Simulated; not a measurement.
# Zr2Pd, RPBE with spin-orbit coupling: a self-consistent calculation at fixed positions

Program: an electronic-structure code (development build), plane waves with its own PAW datasets. The cell is strained, with displaced atoms. It was generated, and needn't be a real material.

## Input

Lengths are in Å, energies in eV and positions fractional. Keys for the starting density, mixing and convergence are left out.

```yaml
crystal:
  lattice:
    - [0.003081, 3.495938, -0.061895]
    - [3.270611, 0.003081, 0.049046]
    - [1.556117, 1.851388, -5.595998]
  atoms:
    - { symbol: Zr, position: [0.306375, 0.386119, 0.260651] }
    - { symbol: Zr, position: [0.739178, 0.614276, 0.637519] }
    - { symbol: Pd, position: [0.921612, 0.033605, 0.969289], spin: 1, spin_axis: [0.25526, 0.30369, -0.91794] }
kpoints:
  mp_grid: { grid: [5, 6, 3], shift: [0.5, 0.0, 0.5] }
magnetization:
  noncollinear: true
  spin_orbit: true
scf:
  occupations: { method: gaussian, width: 0.0543 }
hamiltonian:
  pseudopotentials: { kind: paw_fr }
  xc: rpbe
basis:
  ecutwfc: 420
```

## Result

- Free energy: -15366.3638 eV per cell, -5122.1213 eV per atom (its zero depends on the PAW datasets)
- Energy extrapolated to zero smearing: -15366.3613 eV per cell
- Valence electrons: 42
- k-points at the start of the run: 90
- Spin: spinor wavefunctions, with every site's spin moment under 0.01 μB

Electrons near each atom are the smooth valence density's integral over a sphere (radii in Å: Zr 1.40, Pd 1.40). The spheres may overlap, only waves up to 11 Å⁻¹ are summed, and the values aren't ionic charges.

| Atom | Electrons |
|---|---|
| Zr 1 | 10.05 |
| Zr 2 | 10.03 |
| Pd 3 | 17.35 |

Long-wave Fourier components of the smooth valence density, as the integral over the cell of the density times exp(-iG·r), in electrons:

| h k l | d, Å | Re | Im |
|---|---|---|---|
| 0 0 1 | 5.585 | 8.57 | 0.73 |
| 1 0 1 | 3.370 | -1.10 | 6.13 |
| 1 0 0 | 3.301 | 8.34 | 6.33 |
| 0 1 0 | 3.163 | 2.47 | -2.55 |
| 0 1 1 | 3.113 | 8.25 | -1.48 |
| 0 0 2 | 2.792 | 4.03 | -0.43 |
| 1 0 2 | 2.595 | 13.7 | 11.8 |
| 1 0 -1 | 2.503 | 17.5 | -1.14 |
| 0 1 -1 | 2.494 | 16.8 | -6.45 |
| 0 1 2 | 2.422 | 16.3 | 6.85 |
| 1 1 1 | 2.390 | 16.8 | 5.76 |
| 1 -1 0 | 2.384 | 13.9 | 5.06 |
| 1 -1 1 | 2.230 | 7.29 | 7.03 |
| 1 1 2 | 2.200 | 4.86 | 4.29 |

This state isn't known to be the ground state.
